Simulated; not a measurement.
# Te4Au2Br2, PBE: a self-consistent calculation at fixed positions

Program: an electronic-structure code (development build), plane waves with its own PAW datasets. The cell is a known structure type with other elements put in, then strained and with its atoms displaced. It was generated, and needn't be a real material.

## Input

Lengths are in Å, energies in eV and positions fractional. Keys for the starting density, mixing and convergence are left out.

```yaml
crystal:
  lattice:
    - [4.006556, 0.003167, -0.011737]
    - [1.998604, -5.987411, -0.001095]
    - [0.025615, 0.007057, -8.797584]
  atoms:
    - { symbol: Te, position: [0.606527, 0.773535, 0.937692] }
    - { symbol: Te, position: [0.349534, 0.239983, 0.445708] }
    - { symbol: Te, position: [0.400098, 0.219628, 0.04104] }
    - { symbol: Te, position: [0.615759, 0.792623, 0.561511] }
    - { symbol: Au, position: [0.100224, 0.825596, 0.770966] }
    - { symbol: Au, position: [0.902464, 0.184194, 0.249605] }
    - { symbol: Br, position: [0.848322, 0.32183, 0.746334] }
    - { symbol: Br, position: [0.149496, 0.660487, 0.240998] }
kpoints:
  mp_grid: { grid: [5, 3, 2], shift: [0.0, 0.5, 0.0] }
magnetization:
  spin_polarized: false
scf:
  occupations: { method: fermi_dirac }
  lower_state_search: "off"
hamiltonian:
  pseudopotentials: { kind: paw }
  xc: pbe
basis:
  ecutwfc: 420
```

## Result

- Free energy: -59785.5545 eV per cell, -7473.1943 eV per atom (its zero depends on the PAW datasets)
- Energy extrapolated to zero smearing: -59785.5296 eV per cell
- Valence electrons: 116
- k-points at the start of the run: 16
- Spin: not polarised

Electrons near each atom are the smooth valence density's integral over a sphere (radii in Å: Te 1.40, Au 1.40, Br 1.40). The spheres may overlap, only waves up to 11 Å⁻¹ are summed, and the values aren't ionic charges.

| Atom | Electrons |
|---|---|
| Te 1 | 14.21 |
| Te 2 | 14.05 |
| Te 3 | 14.03 |
| Te 4 | 14.04 |
| Au 5 | 18.09 |
| Au 6 | 17.92 |
| Br 7 | 6.05 |
| Br 8 | 6.03 |

Long-wave Fourier components of the smooth valence density, as the integral over the cell of the density times exp(-iG·r), in electrons:

| h k l | d, Å | Re | Im |
|---|---|---|---|
| 0 0 1 | 8.797 | 2.93 | 2.32 |
| 0 1 0 | 5.989 | 17.8 | -1.11 |
| 0 1 -1 | 4.954 | 37.1 | -0.10 |
| 0 1 1 | 4.947 | -35.0 | 4.66 |
| 0 0 2 | 4.399 | -1.76 | 4.80 |
| 1 0 0 | 3.801 | -5.25 | -1.40 |
| 1 1 0 | 3.798 | -7.23 | -0.89 |
| 0 1 -2 | 3.548 | -0.53 | -1.96 |
| 0 1 2 | 3.542 | -3.84 | -1.10 |
| 1 0 1 | 3.497 | -1.36 | -1.76 |
| 1 1 1 | 3.493 | 6.03 | 0.83 |
| 1 0 -1 | 3.482 | -1.15 | 2.50 |
| 1 1 -1 | 3.480 | 1.22 | 1.84 |
| 0 2 0 | 2.994 | -52.6 | 3.37 |

This state isn't known to be the ground state.
